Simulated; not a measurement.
# Lu2O8Cr2, r2SCAN: a self-consistent calculation at fixed positions

Program: an electronic-structure code (development build), plane waves with its own PAW datasets. The cell matches entry 7222222 of the Crystallography Open Database, at 0.976 times its volume per atom.

## Input

Lengths are in Å, energies in eV and positions fractional. Keys for the starting density, mixing and convergence are left out.

```yaml
crystal:
  lattice:
    - [-3.48141165, 3.48141165, 3.07040408]
    - [3.48141165, -3.48141165, 3.07040408]
    - [3.48141165, 3.48141165, -3.07040408]
  atoms:
    - { symbol: Lu, position: [0.0, 0.0, 0.0] }
    - { symbol: Lu, position: [0.75, 0.25, 0.5] }
    - { symbol: O, position: [0.511, 0.331, 0.18] }
    - { symbol: O, position: [0.081, 0.401, 0.32] }
    - { symbol: O, position: [0.151, 0.331, 0.82] }
    - { symbol: O, position: [0.081, 0.761, 0.68] }
    - { symbol: O, position: [0.239, 0.919, 0.32] }
    - { symbol: O, position: [0.669, 0.489, 0.82] }
    - { symbol: O, position: [0.599, 0.919, 0.68] }
    - { symbol: O, position: [0.669, 0.849, 0.18] }
    - { symbol: Cr, position: [0.5, 0.5, 0.0] }
    - { symbol: Cr, position: [0.25, 0.75, 0.5] }
kpoints:
  mp_grid: { grid: [4, 4, 4], shift: [0.0, 0.0, 0.0] }
magnetization:
  spin_polarized: false
scf:
  occupations: { method: fermi_dirac }
  lower_state_search: "off"
hamiltonian:
  pseudopotentials: { kind: paw }
  xc: r2scan
basis:
  ecutwfc: 500
```

## Result

- Free energy: -40812.9975 eV per cell, -3401.0831 eV per atom (its zero depends on the PAW datasets)
- Energy extrapolated to zero smearing: -40812.8513 eV per cell
- Valence electrons: 126
- k-points at the start of the run: 13
- Spin: not polarised

Electrons near each atom are the smooth valence density's integral over a sphere (radii in Å: Lu 1.40, O 0.95, Cr 1.40). The spheres may overlap, only waves up to 11 Å⁻¹ are summed, and the values aren't ionic charges.

| Atom | Electrons |
|---|---|
| Lu 1 | 22.89 |
| Lu 2 | 22.89 |
| O 3 | 5.84 |
| O 4 | 5.84 |
| O 5 | 5.84 |
| O 6 | 5.84 |
| O 7 | 5.84 |
| O 8 | 5.84 |
| O 9 | 5.84 |
| O 10 | 5.84 |
| Cr 11 | 17.25 |
| Cr 12 | 17.25 |

Long-wave Fourier components of the smooth valence density, as its integral over the cell times exp(-iG·r), in electrons:

| h k l | d, Å | Re | Im |
|---|---|---|---|
| 0 1 0 | 4.606 | 7.25 | -7.25 |
| 0 1 -1 | 4.606 | 7.25 | 7.25 |
| 1 0 0 | 4.606 | 7.25 | 7.25 |
| 1 0 -1 | 4.606 | 7.25 | -7.25 |
| 1 -1 -1 | 3.481 | 64.1 | 0.00 |
| 1 -1 1 | 3.481 | 64.1 | 0.00 |
| 1 -2 0 | 2.777 | 0.63 | -0.63 |
| 0 1 1 | 2.777 | 0.63 | 0.63 |
| 0 1 -2 | 2.777 | 0.63 | -0.63 |
| 1 0 1 | 2.777 | 0.63 | -0.63 |
| 1 0 -2 | 2.777 | 0.63 | 0.63 |
| 1 -2 1 | 2.777 | 0.63 | 0.63 |
| 2 -1 0 | 2.777 | 0.63 | -0.63 |
| 2 -1 -1 | 2.777 | 0.63 | 0.63 |

This state isn't known to be the ground state.
